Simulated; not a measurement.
# Fe2C2O6, r2SCAN +U: a self-consistent calculation at fixed positions

Program: an electronic-structure code (development build), plane waves with its own PAW datasets. The cell matches entry 9016082 of the Crystallography Open Database, at 0.990 times its volume per atom.

## Input

Lengths are in Å, energies in eV and positions fractional. Keys for the starting density, mixing and convergence are left out.

```yaml
crystal:
  lattice:
    - [2.31755689, 1.33804272, 5.02386527]
    - [-2.31755689, 1.33804272, 5.02386527]
    - [0.0, -2.67608544, 5.02386527]
  atoms:
    - { symbol: Fe, position: [0.0, 0.0, 0.0], spin: 4.0 }
    - { symbol: Fe, position: [0.5, 0.5, 0.5], spin: -4.0 }
    - { symbol: C, position: [0.25, 0.25, 0.25] }
    - { symbol: C, position: [0.75, 0.75, 0.75] }
    - { symbol: O, position: [0.525, 0.975, 0.25] }
    - { symbol: O, position: [0.25, 0.525, 0.975] }
    - { symbol: O, position: [0.975, 0.25, 0.525] }
    - { symbol: O, position: [0.475, 0.025, 0.75] }
    - { symbol: O, position: [0.75, 0.475, 0.025] }
    - { symbol: O, position: [0.025, 0.75, 0.475] }
  symmetry: { detect: false, time_reversal: true }
kpoints:
  mp_grid: { grid: [5, 5, 5], shift: [0.5, 0.5, 0.5] }
magnetization:
  spin_polarized: true
scf:
  occupations: { method: gaussian, width: 0.2364 }
  lower_state_search: "off"
hamiltonian:
  pseudopotentials: { kind: paw }
  xc: r2scan
  hubbard:
    projectors: all-electron-ortho-atomic
    sites: [{ species: Fe, l: d, u: 7.45, j: 0.48 }]
basis:
  ecutwfc: 500
```

## Result

- Free energy: -12883.5861 eV per cell, -1288.3586 eV per atom (its zero depends on the PAW datasets)
- Energy extrapolated to zero smearing: -12883.5861 eV per cell
- Valence electrons: 76
- k-points at the start of the run: 63
- Spin: collinear
- Total spin moment of the cell: about 0.0 μB

Electrons near each atom are the smooth valence density's integral over a sphere (radii in Å: Fe 1.40, C 1.06, O 0.95). The spheres may overlap, only waves up to 11 Å⁻¹ are summed, and the values aren't ionic charges. The spin moments are the program's own, from other spheres that don't overlap.

| Atom | Electrons | Spin moment, μB |
|---|---|---|
| Fe 1 | 15.34 | 3.54 |
| Fe 2 | 15.35 | -3.54 |
| C 3 | 6.09 | 0.00 |
| C 4 | 6.09 | 0.00 |
| O 5 | 6.06 | 0.00 |
| O 6 | 6.06 | 0.00 |
| O 7 | 6.06 | 0.00 |
| O 8 | 6.06 | 0.00 |
| O 9 | 6.06 | 0.00 |
| O 10 | 6.06 | 0.00 |

Long-wave Fourier components of the smooth valence density, as its integral over the cell times exp(-iG·r), in electrons:

| h k l | d, Å | Re | Im |
|---|---|---|---|
| 0 0 1 | 3.879 | 0.03 | 0.00 |
| 1 0 0 | 3.879 | -0.03 | 0.00 |
| 1 1 0 | 3.543 | 13.1 | 0.00 |
| 1 0 1 | 3.543 | 13.0 | 0.00 |
| 0 1 1 | 3.543 | 13.1 | 0.00 |
| 1 1 2 | 2.747 | 30.9 | 0.00 |
| 2 1 1 | 2.747 | 30.9 | 0.00 |
| 1 2 1 | 2.747 | 30.9 | 0.00 |
| 2 2 2 | 2.512 | -6.46 | 0.00 |
| 2 2 1 | 2.410 | -0.18 | 0.00 |
| 1 2 2 | 2.410 | 0.18 | 0.00 |
| 0 1 -1 | 2.318 | 12.6 | 0.00 |
| 1 0 -1 | 2.318 | 12.7 | 0.00 |
| 1 -1 0 | 2.318 | 12.6 | 0.00 |

This state isn't known to be the ground state.
